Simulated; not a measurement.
# Pb6Y2, PBE: a self-consistent calculation at fixed positions

Program: an electronic-structure code (development build), plane waves with its own PAW datasets. The cell is strained, with displaced atoms. It was generated, and needn't be a real material.

## Input

Lengths are in Å, energies in eV and positions fractional. Keys for the starting density, mixing and convergence are left out.

```yaml
crystal:
  lattice:
    - [4.850977, -0.029071, -4.760108]
    - [-0.030196, 4.783335, -0.001125]
    - [4.935297, -0.031321, 4.844427]
  atoms:
    - { symbol: Pb, position: [0.255111, 0.447106, 0.693362] }
    - { symbol: Pb, position: [0.765595, 0.50975, 0.194834] }
    - { symbol: Pb, position: [0.983252, 0.005534, 0.475562] }
    - { symbol: Pb, position: [0.541593, 0.93754, 0.040165] }
    - { symbol: Pb, position: [0.205169, 0.530156, 0.234826] }
    - { symbol: Pb, position: [0.728684, 0.563606, 0.723861] }
    - { symbol: "Y", position: [0.995006, 0.068893, 0.038947] }
    - { symbol: "Y", position: [0.503094, 0.020415, 0.48639] }
kpoints:
  mp_grid: { grid: [3, 4, 3], shift: [0.5, 0.0, 0.5] }
magnetization:
  spin_polarized: false
scf:
  occupations: { method: fermi_dirac }
  lower_state_search: "off"
hamiltonian:
  pseudopotentials: { kind: paw }
  xc: pbe
basis:
  ecutwfc: 420
```

## Result

- Free energy: -79135.6592 eV per cell, -9891.9574 eV per atom (its zero depends on the PAW datasets)
- Energy extrapolated to zero smearing: -79135.5825 eV per cell
- Valence electrons: 106
- k-points at the start of the run: 19
- Spin: not polarised

Electrons near each atom are the smooth valence density's integral over a sphere (radii in Å: Pb 1.40, Y 1.40). The spheres may overlap, only waves up to 11 Å⁻¹ are summed, and the values aren't ionic charges.

| Atom | Electrons |
|---|---|
| Pb 1 | 12.08 |
| Pb 2 | 12.25 |
| Pb 3 | 12.13 |
| Pb 4 | 12.17 |
| Pb 5 | 12.15 |
| Pb 6 | 12.08 |
| Y 7 | 8.97 |
| Y 8 | 8.86 |

Long-wave Fourier components of the smooth valence density, as its integral over the cell times exp(-iG·r), in electrons:

| h k l | d, Å | Re | Im |
|---|---|---|---|
| 0 0 1 | 6.914 | -1.41 | -8.10 |
| 1 0 0 | 6.795 | 2.90 | 5.20 |
| 1 0 1 | 4.892 | -3.82 | 0.29 |
| 1 0 -1 | 4.802 | -4.41 | 12.2 |
| 0 1 0 | 4.783 | -5.66 | 2.69 |
| 0 1 -1 | 3.950 | -2.83 | 7.33 |
| 1 -1 0 | 3.927 | 4.72 | 9.10 |
| 0 1 1 | 3.917 | 0.46 | -1.87 |
| 1 1 0 | 3.896 | -7.99 | -2.22 |
| 0 0 2 | 3.457 | -2.76 | -18.9 |
| 1 -1 1 | 3.442 | -4.68 | 14.2 |
| 1 1 1 | 3.399 | -4.38 | -10.9 |
| 2 0 0 | 3.397 | -4.61 | -6.80 |
| 1 1 -1 | 3.389 | -4.92 | -5.70 |

This state isn't known to be the ground state.
